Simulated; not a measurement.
# B2Os3Lu, r2SCAN: a self-consistent calculation at fixed positions

Program: an electronic-structure code (development build), plane waves with its own PAW datasets. The cell is a slab in vacuum. It was generated, and needn't be a real material.

## Input

Lengths are in Å, energies in eV and positions fractional. Keys for the starting density, mixing and convergence are left out.

```yaml
crystal:
  lattice:
    - [5.450337, 0.0, 0.0]
    - [-2.659678, 5.650905, 0.0]
    - [0.0, 0.0, 18.9066485]
  atoms:
    - { symbol: B, position: [0.595924, 0.184385, 0.49983404] }
    - { symbol: B, position: [0.189076, 0.407742, 0.5504227] }
    - { symbol: Os, position: [0.996029, 0.474475, 0.45378082] }
    - { symbol: Os, position: [0.476826, 0.436039, 0.45066931] }
    - { symbol: Os, position: [0.380476, 0.798361, 0.52809259] }
    - { symbol: Lu, position: [0.951541, 0.945058, 0.4495773] }
kpoints:
  mp_grid: { grid: [4, 3, 1], shift: [0.5, 0.0, 0.0] }
magnetization:
  spin_polarized: false
scf:
  occupations: { method: methfessel_paxton, width: 0.0257 }
  lower_state_search: "off"
hamiltonian:
  pseudopotentials: { kind: paw }
  xc: r2scan
efield:
  axis: 3
  dipole_correction: true
basis:
  ecutwfc: 500
```

## Result

- Free energy: -49238.9417 eV per cell, -8206.4903 eV per atom (its zero depends on the PAW datasets)
- Energy extrapolated to zero smearing: -49238.9417 eV per cell
- Valence electrons: 79
- k-points at the start of the run: 6
- Spin: not polarised

Electrons near each atom are the smooth valence density's integral over a sphere (radii in Å: B 1.15, Os 1.40, Lu 1.40). The spheres may overlap, only waves up to 11 Å⁻¹ are summed, and the values aren't ionic charges.

| Atom | Electrons |
|---|---|
| B 1 | 2.59 |
| B 2 | 2.39 |
| Os 3 | 14.72 |
| Os 4 | 14.67 |
| Os 5 | 14.64 |
| Lu 6 | 22.61 |

Long-wave Fourier components of the smooth valence density, as its integral over the cell times exp(-iG·r), in electrons:

| h k l | d, Å | Re | Im |
|---|---|---|---|
| 0 0 1 | 18.907 | -74.7 | -13.3 |
| 0 0 2 | 9.453 | 63.0 | 24.2 |
| 0 0 3 | 6.302 | -46.4 | -31.0 |
| 0 1 0 | 5.651 | -2.44 | 9.27 |
| 0 1 1 | 5.414 | 0.27 | -7.78 |
| 0 1 -1 | 5.414 | 3.82 | -10.4 |
| 1 0 0 | 4.931 | 9.74 | -4.74 |
| 1 -1 0 | 4.887 | 8.11 | 4.83 |
| 0 1 2 | 4.850 | 2.25 | 6.22 |
| 0 1 -2 | 4.850 | -4.37 | 10.7 |
| 1 0 1 | 4.772 | -5.42 | -2.62 |
| 1 0 -1 | 4.772 | -12.4 | 11.9 |
| 1 -1 1 | 4.731 | -9.66 | -12.9 |
| 1 -1 -1 | 4.731 | -4.73 | 3.59 |

This state isn't known to be the ground state.
